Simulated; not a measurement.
# EuO4Bi2Cl, PBE +U: a self-consistent calculation at fixed positions

Program: an electronic-structure code (development build), plane waves with its own PAW datasets. The cell is a known structure type with other elements put in, at an estimated volume. It was generated, and needn't be a real material.

## Input

Lengths are in Å, energies in eV and positions fractional. Keys for the starting density, mixing and convergence are left out.

```yaml
crystal:
  lattice:
    - [3.92186152, 0.0, 0.0]
    - [0.0, 3.92186152, 0.0]
    - [0.0, 0.0, 9.06317378]
  atoms:
    - { symbol: Eu, position: [0.0, 0.0, 0.0] }
    - { symbol: O, position: [0.5, 0.0, 0.848] }
    - { symbol: O, position: [0.0, 0.5, 0.848] }
    - { symbol: O, position: [0.5, 0.0, 0.152] }
    - { symbol: O, position: [0.0, 0.5, 0.152] }
    - { symbol: Bi, position: [0.5, 0.5, 0.7196] }
    - { symbol: Bi, position: [0.5, 0.5, 0.2804] }
    - { symbol: Cl, position: [0.0, 0.0, 0.5] }
kpoints:
  mp_grid: { grid: [5, 5, 2], shift: [0.5, 0.5, 0.0] }
magnetization:
  spin_polarized: true
scf:
  occupations: { method: fermi_dirac }
hamiltonian:
  pseudopotentials: { kind: paw }
  xc: pbe
  hubbard:
    projectors: all-electron-ortho-atomic
    sites:
      - { species: Eu, l: f, u_eff: 3.77 }
      - { species: O, l: p, u_eff: 0.0 }
    v: [{ species: [Eu, O], l: [f, p], v: 0.62, r_cut: 2.876 }]
basis:
  ecutwfc: 420
```

## Result

- Free energy: -36913.0144 eV per cell, -4614.1268 eV per atom (its zero depends on the PAW datasets)
- Energy extrapolated to zero smearing: -36913.0144 eV per cell
- Valence electrons: 78
- k-points at the start of the run: 26 (the crystal's symmetry wasn't imposed)
- Spin: collinear
- Total spin moment of the cell: about 6.0 μB

Electrons near each atom are the smooth valence density's integral over a sphere (radii in Å: Eu 1.40, O 0.95, Bi 1.40, Cl 1.28). The spheres may overlap, only waves up to 11 Å⁻¹ are summed, and the values aren't ionic charges. The spin moments are the program's own, from other spheres that don't overlap.

| Atom | Electrons | Spin moment, μB |
|---|---|---|
| Eu 1 | 14.75 | 5.95 |
| O 2 | 5.67 | -0.03 |
| O 3 | 5.67 | -0.03 |
| O 4 | 5.67 | -0.03 |
| O 5 | 5.67 | -0.03 |
| Bi 6 | 12.65 | 0.00 |
| Bi 7 | 12.65 | 0.00 |
| Cl 8 | 6.17 | 0.00 |

Long-wave Fourier components of the smooth valence density, as its integral over the cell times exp(-iG·r), in electrons:

| h k l | d, Å | Re | Im |
|---|---|---|---|
| 0 0 1 | 9.063 | 17.5 | 0.00 |
| 0 0 2 | 4.532 | -9.26 | 0.00 |
| 0 1 0 | 3.922 | -3.11 | 0.00 |
| 1 0 0 | 3.922 | -3.11 | 0.00 |
| 0 1 1 | 3.599 | 10.3 | 0.00 |
| 0 1 -1 | 3.599 | 10.3 | 0.00 |
| 1 0 1 | 3.599 | 10.3 | 0.00 |
| 1 0 -1 | 3.599 | 10.3 | 0.00 |
| 0 0 3 | 3.021 | -2.83 | 0.00 |
| 0 1 2 | 2.966 | 27.3 | 0.00 |
| 0 1 -2 | 2.966 | 27.3 | 0.00 |
| 1 0 2 | 2.966 | 27.3 | 0.00 |
| 1 0 -2 | 2.966 | 27.3 | 0.00 |
| 1 1 0 | 2.773 | 9.23 | 0.00 |

This state isn't known to be the ground state.
